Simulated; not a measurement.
# ZrRb, r2SCAN: a self-consistent calculation at fixed positions

Program: an electronic-structure code (development build), plane waves with its own PAW datasets. The system is an isolated atom, molecule or cluster in a periodic box.

## Input

Lengths are in Å, energies in eV and positions fractional. Keys for the starting density, mixing and convergence are left out.

```yaml
crystal:
  lattice:
    - [10.667028, 0.0, 0.0]
    - [0.0, 10.099668, 0.0]
    - [0.0, 0.0, 8.287165]
  atoms:
    - { symbol: Zr, position: [0.631028156, 0.604205386, 0.543642804], spin: 1.0 }
    - { symbol: Rb, position: [0.368971844, 0.395794614, 0.456357196] }
kpoints:
  mp_grid: { grid: [1, 1, 1], shift: [0.0, 0.0, 0.0] }
magnetization:
  spin_polarized: true
scf:
  occupations: { method: fermi_dirac, width: 0.0101 }
hamiltonian:
  pseudopotentials: { kind: paw }
  xc: r2scan
basis:
  ecutwfc: 500
```

## Result

- Free energy: -7467.4437 eV per cell, -3733.7219 eV per atom (its zero depends on the PAW datasets)
- Energy extrapolated to zero smearing: -7467.4437 eV per cell
- Valence electrons: 21
- k-points at the start of the run: 1
- Spin: collinear
- Total spin moment of the cell: about 3.0 μB

Electrons near each atom are the smooth valence density's integral over a sphere (radii in Å: Zr 1.40, Rb 1.40). The spheres may overlap, only waves up to 11 Å⁻¹ are summed, and the values aren't ionic charges. The spin moments are the program's own, from other spheres that don't overlap.

| Atom | Electrons | Spin moment, μB |
|---|---|---|
| Zr 1 | 9.96 | 2.32 |
| Rb 2 | 7.44 | 0.00 |

Long-wave Fourier components of the smooth valence density, as its integral over the cell times exp(-iG·r), in electrons:

| h k l | d, Å | Re | Im |
|---|---|---|---|
| 1 0 0 | 10.667 | -13.3 | 2.46 |
| 0 1 0 | 10.100 | -15.3 | 2.02 |
| 0 0 1 | 8.287 | -17.7 | 0.85 |
| 1 1 0 | 7.334 | 2.02 | -3.05 |
| 1 -1 0 | 7.334 | 17.6 | -0.50 |
| 1 0 1 | 6.544 | 8.00 | -2.58 |
| 1 0 -1 | 6.544 | 14.7 | -1.49 |
| 0 1 1 | 6.407 | 10.3 | -2.29 |
| 0 1 -1 | 6.407 | 15.9 | -1.04 |
| 1 1 1 | 5.492 | 2.61 | 2.66 |
| 1 1 -1 | 5.492 | -5.89 | 2.50 |
| 1 -1 1 | 5.492 | -14.5 | 1.12 |
| 1 -1 -1 | 5.492 | -16.0 | -0.28 |
| 2 0 0 | 5.333 | -0.95 | -2.65 |

This state isn't known to be the ground state.
